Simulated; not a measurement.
# DyTe, PBEsol +U: a self-consistent calculation at fixed positions

Program: an electronic-structure code (development build), plane waves with its own PAW datasets. The cell is a known structure type with other elements put in, at an estimated volume. It was generated, and needn't be a real material.

## Input

Lengths are in Å, energies in eV and positions fractional. Keys for the starting density, mixing and convergence are left out.

```yaml
crystal:
  lattice:
    - [0.0, 3.23820354, 3.23820354]
    - [3.23820354, 0.0, 3.23820354]
    - [3.23820354, 3.23820354, 0.0]
  atoms:
    - { symbol: Dy, position: [0.0, 0.0, 0.0], spin: 4.0 }
    - { symbol: Te, position: [0.5, 0.5, 0.5] }
kpoints:
  mp_grid: { grid: [5, 5, 5], shift: [0.0, 0.0, 0.0] }
magnetization:
  spin_polarized: true
scf:
  occupations: { method: fermi_dirac, width: 0.0133 }
hamiltonian:
  pseudopotentials: { kind: paw }
  xc: pbesol
  hubbard:
    projectors: all-electron-ortho-atomic
    sites: [{ species: Dy, l: f, u_eff: 3.54 }]
basis:
  ecutwfc: 420
```

## Result

- Free energy: -17400.2841 eV per cell, -8700.1421 eV per atom (its zero depends on the PAW datasets)
- Energy extrapolated to zero smearing: -17400.2836 eV per cell
- Valence electrons: 36
- k-points at the start of the run: 63 (the crystal's symmetry wasn't imposed)
- Spin: collinear
- Total spin moment of the cell: about 4.1 μB

Electrons near each atom are the smooth valence density's integral over a sphere (radii in Å: Dy 1.40, Te 1.40). The spheres may overlap, only waves up to 11 Å⁻¹ are summed, and the values aren't ionic charges. The spin moments are the program's own, from other spheres that don't overlap.

| Atom | Electrons | Spin moment, μB |
|---|---|---|
| Dy 1 | 17.82 | 4.14 |
| Te 2 | 14.23 | -0.03 |

Eigenvalues of the Hubbard occupation matrices (spin up; spin down):

- Dy 1 4f: 1.00 1.00 1.00 1.00 1.00 1.00 1.00; 0.00 0.00 0.00 0.00 0.88 0.98 0.98

Long-wave Fourier components of the smooth valence density, as its integral over the cell times exp(-iG·r), in electrons:

| h k l | d, Å | Re | Im |
|---|---|---|---|
| 0 0 1 | 3.739 | 3.34 | 0.00 |
| 0 1 0 | 3.739 | 3.33 | 0.00 |
| 1 0 0 | 3.739 | 3.34 | 0.00 |
| 1 1 1 | 3.739 | 3.33 | 0.00 |
| 0 1 1 | 3.238 | 23.4 | 0.00 |
| 1 0 1 | 3.238 | 23.4 | 0.00 |
| 1 1 0 | 3.238 | 23.4 | 0.00 |
| 1 2 1 | 2.290 | 17.3 | 0.00 |
| 2 1 1 | 2.290 | 17.3 | 0.00 |
| 0 1 -1 | 2.290 | 17.3 | 0.00 |
| 1 0 -1 | 2.290 | 17.3 | 0.00 |
| 1 1 2 | 2.290 | 17.3 | 0.00 |
| 1 -1 0 | 2.290 | 17.3 | 0.00 |
| 0 1 2 | 1.953 | 2.83 | 0.00 |

This state isn't known to be the ground state. An open f shell has many self-consistent states, and a run often ends in a higher one.
